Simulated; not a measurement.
# AlP, r2SCAN: a self-consistent calculation at fixed positions

Program: an electronic-structure code (development build), plane waves with its own PAW datasets. The cell is a known structure type with other elements put in, at an estimated volume, with no exact symmetry. It was generated, and needn't be a real material.

## Input

Lengths are in Å, energies in eV and positions fractional. Keys for the starting density, mixing and convergence are left out.

```yaml
crystal:
  lattice:
    - [0.02358069, 2.77061977, 2.75716829]
    - [2.81390731, -0.00235282, 2.78310081]
    - [2.80190654, 2.78455152, 0.00964894]
  atoms:
    - { symbol: Al, position: [0.996896, 0.019748, 0.988311] }
    - { symbol: P, position: [0.293908, 0.232039, 0.263103] }
kpoints:
  mp_grid: { grid: [6, 6, 6], shift: [0.0, 0.5, 0.5] }
magnetization:
  spin_polarized: false
scf:
  occupations: { method: fermi_dirac }
  lower_state_search: "off"
hamiltonian:
  pseudopotentials: { kind: paw }
  xc: r2scan
basis:
  ecutwfc: 500
```

## Result

- Free energy: -1300.8286 eV per cell, -650.4143 eV per atom (its zero depends on the PAW datasets)
- Energy extrapolated to zero smearing: -1300.8286 eV per cell
- Valence electrons: 8
- k-points at the start of the run: 108
- Spin: not polarised

Electrons near each atom are the smooth valence density's integral over a sphere (radii in Å: Al 1.40, P 1.39). The spheres may overlap, only waves up to 11 Å⁻¹ are summed, and the values aren't ionic charges.

| Atom | Electrons |
|---|---|
| Al 1 | 2.22 |
| P 2 | 4.74 |

Long-wave Fourier components of the smooth valence density, as the integral over the cell of the density times exp(-iG·r), in electrons:

| h k l | d, Å | Re | Im |
|---|---|---|---|
| 0 1 0 | 3.226 | 0.85 | -2.22 |
| 1 1 1 | 3.222 | 1.14 | 2.07 |
| 0 0 1 | 3.207 | 0.42 | -2.11 |
| 1 0 0 | 3.186 | -0.01 | -2.04 |
| 0 1 1 | 2.796 | -1.22 | -0.07 |
| 1 0 1 | 2.779 | -1.09 | 0.58 |
| 1 1 0 | 2.765 | -1.16 | 0.22 |
| 1 2 1 | 1.979 | 0.20 | -0.03 |
| 1 1 2 | 1.975 | 0.13 | -0.08 |
| 1 -1 0 | 1.967 | 0.09 | -0.09 |
| 0 1 -1 | 1.966 | 0.13 | 0.06 |
| 2 1 1 | 1.954 | 0.05 | -0.09 |
| 1 0 -1 | 1.954 | 0.01 | -0.02 |
| 1 2 2 | 1.690 | -0.16 | 0.14 |

This state isn't known to be the ground state.
